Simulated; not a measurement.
# Fe2AlB2, PBE: a self-consistent calculation at fixed positions

Program: an electronic-structure code (development build), plane waves with its own PAW datasets. The cell is a slab in vacuum. It was generated, and needn't be a real material.

## Input

Lengths are in Å, energies in eV and positions fractional. Keys for the starting density, mixing and convergence are left out.

```yaml
crystal:
  lattice:
    - [6.836374, 0.0, 0.0]
    - [-0.008655, 2.888373, 0.0]
    - [0.0, 0.0, 13.187681]
  atoms:
    - { symbol: Fe, position: [0.843307, 0.950566, 0.072614] }
    - { symbol: Fe, position: [0.424952, 0.011388, 0.100132] }
    - { symbol: Al, position: [0.123138, 0.546051, 0.087586] }
    - { symbol: B, position: [0.607429, 0.509103, 0.020113] }
    - { symbol: B, position: [0.615175, 0.509372, 0.153424] }
kpoints:
  mp_grid: { grid: [3, 6, 1], shift: [0.0, 0.5, 0.0] }
magnetization:
  spin_polarized: false
scf:
  occupations: { method: fermi_dirac }
  lower_state_search: "off"
hamiltonian:
  pseudopotentials: { kind: paw }
  xc: pbe
basis:
  ecutwfc: 420
```

## Result

- Free energy: -9805.0639 eV per cell, -1961.0128 eV per atom (its zero depends on the PAW datasets)
- Energy extrapolated to zero smearing: -9804.9619 eV per cell
- Valence electrons: 41
- k-points at the start of the run: 9
- Spin: not polarised

Electrons near each atom are the smooth valence density's integral over a sphere (radii in Å: Fe 1.40, Al 1.40, B 1.15). The spheres may overlap, only waves up to 11 Å⁻¹ are summed, and the values aren't ionic charges.

| Atom | Electrons |
|---|---|
| Fe 1 | 15.68 |
| Fe 2 | 15.96 |
| Al 3 | 2.20 |
| B 4 | 2.65 |
| B 5 | 2.70 |

Long-wave Fourier components of the smooth valence density, as its integral over the cell times exp(-iG·r), in electrons:

| h k l | d, Å | Re | Im |
|---|---|---|---|
| 0 0 1 | 13.188 | 33.5 | -20.3 |
| 1 0 0 | 6.836 | -7.38 | 7.43 |
| 0 0 2 | 6.594 | 16.1 | -30.6 |
| 1 0 1 | 6.069 | -2.73 | 11.9 |
| 1 0 -1 | 6.069 | -7.23 | 1.72 |
| 1 0 2 | 4.746 | 4.19 | 12.0 |
| 1 0 -2 | 4.746 | -3.50 | -1.18 |
| 0 0 3 | 4.396 | -1.70 | -28.8 |
| 1 0 3 | 3.697 | 9.77 | 7.84 |
| 1 0 -3 | 3.697 | 0.00 | -0.13 |
| 2 0 0 | 3.418 | 3.09 | 17.5 |
| 2 0 1 | 3.309 | 10.9 | 12.6 |
| 2 0 -1 | 3.309 | -6.86 | 17.4 |
| 0 0 4 | 3.297 | -13.2 | -19.2 |

This state isn't known to be the ground state.
